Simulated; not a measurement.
# Cu2O6C2H4, r2SCAN: a self-consistent calculation at fixed positions

Program: an electronic-structure code (development build), plane waves with its own PAW datasets. The cell is a slab in vacuum. It was generated, and needn't be a real material.

## Input

Lengths are in Å, energies in eV and positions fractional. Keys for the starting density, mixing and convergence are left out.

```yaml
crystal:
  lattice:
    - [7.373216, 0.0, 0.0]
    - [-0.004079, -6.00318, 0.0]
    - [0.0, 0.0, 19.32345968]
  atoms:
    - { symbol: Cu, position: [0.437118, 0.507562, 0.54390768] }
    - { symbol: Cu, position: [0.430163, 0.000952, 0.54033108] }
    - { symbol: O, position: [0.410593, 0.746138, 0.47718125] }
    - { symbol: O, position: [0.546019, 0.237469, 0.43987982] }
    - { symbol: O, position: [0.172188, 0.437965, 0.52999913] }
    - { symbol: O, position: [0.68844, 0.934256, 0.55445462] }
    - { symbol: O, position: [0.690824, 0.553458, 0.55364819] }
    - { symbol: O, position: [0.163842, 0.059537, 0.53132862] }
    - { symbol: C, position: [0.091758, 0.241185, 0.52788629] }
    - { symbol: C, position: [0.765026, 0.741513, 0.55447768] }
    - { symbol: H, position: [0.947305, 0.260073, 0.52823307] }
    - { symbol: H, position: [0.914966, 0.748126, 0.56012018] }
    - { symbol: H, position: [0.293449, 0.734996, 0.46453218] }
    - { symbol: H, position: [0.658503, 0.236834, 0.45019612] }
kpoints:
  mp_grid: { grid: [3, 3, 1], shift: [0.0, 0.0, 0.0] }
magnetization:
  spin_polarized: false
scf:
  occupations: { method: fermi_dirac }
  lower_state_search: "off"
hamiltonian:
  pseudopotentials: { kind: paw }
  xc: r2scan
efield:
  axis: 3
  dipole_correction: true
  amplitude: 0.297
basis:
  ecutwfc: 500
```

## Result

- Free energy: -17232.8517 eV per cell, -1230.9180 eV per atom (its zero depends on the PAW datasets)
- Energy extrapolated to zero smearing: -17232.6898 eV per cell
- Valence electrons: 86
- k-points at the start of the run: 5
- Spin: not polarised

Electrons near each atom are the smooth valence density's integral over a sphere (radii in Å: Cu 1.40, O 0.95, C 1.06, H 0.66). The spheres may overlap, only waves up to 11 Å⁻¹ are summed, and the values aren't ionic charges.

| Atom | Electrons |
|---|---|
| Cu 1 | 18.65 |
| Cu 2 | 18.53 |
| O 3 | 5.87 |
| O 4 | 5.76 |
| O 5 | 5.87 |
| O 6 | 5.92 |
| O 7 | 5.98 |
| O 8 | 6.03 |
| C 9 | 5.53 |
| C 10 | 5.44 |
| H 11 | 0.90 |
| H 12 | 0.84 |
| H 13 | 1.25 |
| H 14 | 1.42 |

Long-wave Fourier components of the smooth valence density, as its integral over the cell times exp(-iG·r), in electrons:

| h k l | d, Å | Re | Im |
|---|---|---|---|
| 0 0 1 | 19.323 | -82.1 | 14.9 |
| 0 0 2 | 9.662 | 71.0 | -28.0 |
| 1 0 0 | 7.373 | -37.8 | -13.0 |
| 1 0 1 | 6.889 | 37.1 | 8.45 |
| 1 0 -1 | 6.889 | 34.6 | 17.8 |
| 0 0 3 | 6.441 | -54.7 | 38.0 |
| 0 1 0 | 6.003 | 0.13 | 0.56 |
| 1 0 2 | 5.861 | -33.2 | -4.58 |
| 1 0 -2 | 5.861 | -27.9 | -22.5 |
| 0 1 1 | 5.733 | -3.02 | -1.10 |
| 0 1 -1 | 5.733 | 2.62 | -0.03 |
| 0 1 2 | 5.099 | 5.28 | 1.52 |
| 0 1 -2 | 5.099 | -4.52 | -0.37 |
| 1 0 3 | 4.851 | 26.9 | 1.39 |

This state isn't known to be the ground state.
